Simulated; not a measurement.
# N2Nd2Bi, PBE with spin-orbit coupling: a self-consistent calculation at fixed positions

Program: an electronic-structure code (development build), plane waves with its own PAW datasets. The cell is a known structure type with other elements put in, at an estimated volume. It was generated, and needn't be a real material.

## Input

Lengths are in Å, energies in eV and positions fractional. Keys for the starting density, mixing and convergence are left out.

```yaml
crystal:
  lattice:
    - [0.0, 4.0649, 0.0]
    - [4.0649, 0.0, 0.0]
    - [2.03245, 2.03245, -6.490681]
  atoms:
    - { symbol: "N", position: [0.25, 0.75, 0.5] }
    - { symbol: "N", position: [0.75, 0.25, 0.5] }
    - { symbol: Nd, position: [0.344, 0.344, 0.312], spin: 3, spin_axis: [0.0, 1.0, 0.0] }
    - { symbol: Nd, position: [0.656, 0.656, 0.688], spin: 3, spin_axis: [0.0, 1.0, 0.0] }
    - { symbol: Bi, position: [0.0, 0.0, 0.0] }
kpoints:
  mp_grid: { grid: [5, 5, 3], shift: [0.5, 0.5, 0.0] }
magnetization:
  noncollinear: true
  spin_orbit: true
scf:
  occupations: { method: fermi_dirac }
hamiltonian:
  pseudopotentials: { kind: paw_fr }
  xc: pbe
basis:
  ecutwfc: 420
```

## Result

- Free energy: -27887.1300 eV per cell, -5577.4260 eV per atom (its zero depends on the PAW datasets)
- Energy extrapolated to zero smearing: -27886.9925 eV per cell
- Valence electrons: 53
- k-points at the start of the run: 38
- Spin: spinor wavefunctions
- Total spin moment of the cell: about (0.0, -0.1, 4.5) μB

Electrons near each atom are the smooth valence density's integral over a sphere (radii in Å: N 1.02, Nd 1.40, Bi 1.40). The spheres may overlap, only waves up to 11 Å⁻¹ are summed, and the values aren't ionic charges. The spin moments are the program's own, under a smooth weight round each atom that overlaps its neighbours', so an atom can show some of a neighbour's spin and they needn't add up to the total.

| Atom | Electrons | Spin moment (x, y, z), μB |
|---|---|---|
| N 1 | 4.73 | 0.00, 0.01, -0.27 |
| N 2 | 4.73 | 0.00, 0.01, -0.27 |
| Nd 3 | 11.64 | -0.02, -0.05, 2.45 |
| Nd 4 | 11.64 | -0.02, -0.05, 2.45 |
| Bi 5 | 12.91 | 0.00, 0.00, -0.05 |

Long-wave Fourier components of the smooth valence density, as its integral over the cell times exp(-iG·r), in electrons:

| h k l | d, Å | Re | Im |
|---|---|---|---|
| 0 0 1 | 6.491 | -5.44 | 0.00 |
| 0 1 0 | 3.879 | 0.51 | 0.00 |
| 0 1 1 | 3.879 | 0.51 | 0.00 |
| 1 0 0 | 3.879 | 0.51 | 0.00 |
| 1 0 1 | 3.879 | 0.51 | 0.00 |
| 0 0 2 | 3.245 | 5.73 | 0.00 |
| 0 1 2 | 2.963 | 20.4 | 0.00 |
| 0 1 -1 | 2.963 | 20.4 | 0.00 |
| 1 0 2 | 2.963 | 20.4 | 0.00 |
| 1 0 -1 | 2.963 | 20.4 | 0.00 |
| 1 1 1 | 2.874 | 13.2 | 0.00 |
| 1 -1 0 | 2.874 | 13.2 | 0.00 |
| 1 1 0 | 2.628 | 8.68 | 0.00 |
| 1 1 2 | 2.628 | 8.68 | 0.00 |

This state isn't known to be the ground state. An open f shell has many self-consistent states, and a run often ends in a higher one.
